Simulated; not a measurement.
# Se3Bi2, PBE with spin-orbit coupling: a self-consistent calculation at fixed positions

Program: an electronic-structure code (development build), plane waves with its own PAW datasets. The cell is strained, with displaced atoms. It was generated, and needn't be a real material.

## Input

Lengths are in Å, energies in eV and positions fractional. Keys for the starting density, mixing and convergence are left out.

```yaml
crystal:
  lattice:
    - [0.836471, -3.965231, -0.045251]
    - [0.831421, -1.933263, -3.394067]
    - [8.754055, 3.960643, 0.056608]
  atoms:
    - { symbol: Se, position: [0.406448, 0.790366, 0.617257] }
    - { symbol: Se, position: [0.590385, 0.191488, 0.378129] }
    - { symbol: Se, position: [0.993863, 0.997334, 0.000539] }
    - { symbol: Bi, position: [0.811737, 0.593619, 0.198285] }
    - { symbol: Bi, position: [0.159798, 0.422718, 0.798169] }
kpoints:
  mp_grid: { grid: [5, 5, 2], shift: [0.5, 0.0, 0.0] }
magnetization:
  noncollinear: true
  spin_orbit: true
scf:
  occupations: { method: fermi_dirac }
hamiltonian:
  pseudopotentials: { kind: paw_fr }
  xc: pbe
basis:
  ecutwfc: 420
```

## Result

- Free energy: -41285.4497 eV per cell, -8257.0899 eV per atom (its zero depends on the PAW datasets)
- Energy extrapolated to zero smearing: -41285.4445 eV per cell
- Valence electrons: 78
- k-points at the start of the run: 26
- Spin: spinor wavefunctions, with every site's spin moment under 0.01 μB

Electrons near each atom are the smooth valence density's integral over a sphere (radii in Å: Se 1.40, Bi 1.40). The spheres may overlap, only waves up to 11 Å⁻¹ are summed, and the values aren't ionic charges.

| Atom | Electrons |
|---|---|
| Se 1 | 14.91 |
| Se 2 | 14.91 |
| Se 3 | 15.05 |
| Bi 4 | 12.78 |
| Bi 5 | 12.77 |

Long-wave Fourier components of the smooth valence density, as its integral over the cell times exp(-iG·r), in electrons:

| h k l | d, Å | Re | Im |
|---|---|---|---|
| 0 0 1 | 9.317 | 1.46 | -0.28 |
| 0 0 2 | 4.659 | -2.64 | -0.44 |
| 1 1 0 | 3.483 | 2.72 | 0.49 |
| 1 0 -1 | 3.423 | 4.84 | -0.51 |
| 1 1 -1 | 3.414 | -3.93 | -0.24 |
| 0 1 0 | 3.372 | 3.64 | 1.36 |
| 1 0 0 | 3.342 | 0.13 | 0.96 |
| 0 1 1 | 3.299 | -4.70 | -1.43 |
| 1 1 1 | 3.130 | 9.02 | 0.81 |
| 0 0 3 | 3.106 | 12.1 | 0.06 |
| 1 0 -2 | 3.097 | 7.46 | -0.68 |
| 0 1 -1 | 3.057 | 8.37 | 1.38 |
| 1 1 -2 | 2.985 | 47.7 | 1.73 |
| 1 0 1 | 2.927 | 46.8 | 2.40 |

This state isn't known to be the ground state.
